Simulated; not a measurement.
# CaMg2As2, a composed functional: a self-consistent calculation at fixed positions

Program: an electronic-structure code (development build), plane waves with its own PAW datasets. The cell is strained, with displaced atoms. It was generated, and needn't be a real material.

## Input

Lengths are in Å, energies in eV and positions fractional. Keys for the starting density, mixing and convergence are left out.

```yaml
crystal:
  lattice:
    - [2.09999, 3.664539, -0.04271]
    - [-2.201973, 3.723419, 0.107413]
    - [-0.246632, 0.061371, 7.064685]
  atoms:
    - { symbol: Ca, position: [0.992641, 0.004098, 0.997807] }
    - { symbol: Mg, position: [0.288847, 0.349059, 0.601817] }
    - { symbol: Mg, position: [0.660804, 0.673235, 0.380049] }
    - { symbol: As, position: [0.340267, 0.332036, 0.263741] }
    - { symbol: As, position: [0.6731, 0.666283, 0.741282] }
kpoints:
  mp_grid: { grid: [5, 5, 3], shift: [0.0, 0.5, 0.5] }
magnetization:
  spin_polarized: false
scf:
  occupations: { method: gaussian, width: 0.0425 }
  lower_state_search: "off"
hamiltonian:
  pseudopotentials: { kind: paw }
  xc:
    exchange: { pbe: { weight: 1.0, kappa: 0.81, mu: 0.1024 } }
    correlation: pbe
basis:
  ecutwfc: 420
```

## Result

- Free energy: -15192.9056 eV per cell, -3038.5811 eV per atom (its zero depends on the PAW datasets)
- Energy extrapolated to zero smearing: -15192.9056 eV per cell
- Valence electrons: 60
- k-points at the start of the run: 38
- Spin: not polarised

Electrons near each atom are the smooth valence density's integral over a sphere (radii in Å: Ca 1.40, Mg 1.40, As 1.40). The spheres may overlap, only waves up to 11 Å⁻¹ are summed, and the values aren't ionic charges.

| Atom | Electrons |
|---|---|
| Ca 1 | 8.40 |
| Mg 2 | 9.21 |
| Mg 3 | 9.19 |
| As 4 | 14.29 |
| As 5 | 14.23 |

Long-wave Fourier components of the smooth valence density, as the integral over the cell of the density times exp(-iG·r), in electrons:

| h k l | d, Å | Re | Im |
|---|---|---|---|
| 0 0 1 | 7.051 | -7.31 | -0.62 |
| 0 1 0 | 3.755 | -13.1 | 0.32 |
| 1 1 0 | 3.693 | -13.8 | -0.21 |
| 1 0 0 | 3.669 | -10.9 | -0.16 |
| 0 0 2 | 3.526 | -13.1 | 1.19 |
| 0 1 1 | 3.413 | 2.09 | -0.06 |
| 1 0 -1 | 3.326 | 21.2 | -0.77 |
| 1 1 1 | 3.293 | 24.1 | -0.98 |
| 1 1 -1 | 3.250 | 2.48 | 0.84 |
| 0 1 -1 | 3.224 | 22.9 | 0.43 |
| 1 0 1 | 3.189 | 1.10 | 4.13 |
| 0 1 2 | 2.663 | 3.96 | -0.84 |
| 1 0 -2 | 2.610 | 22.8 | 0.55 |
| 1 1 2 | 2.571 | 20.5 | 1.62 |

This state isn't known to be the ground state.
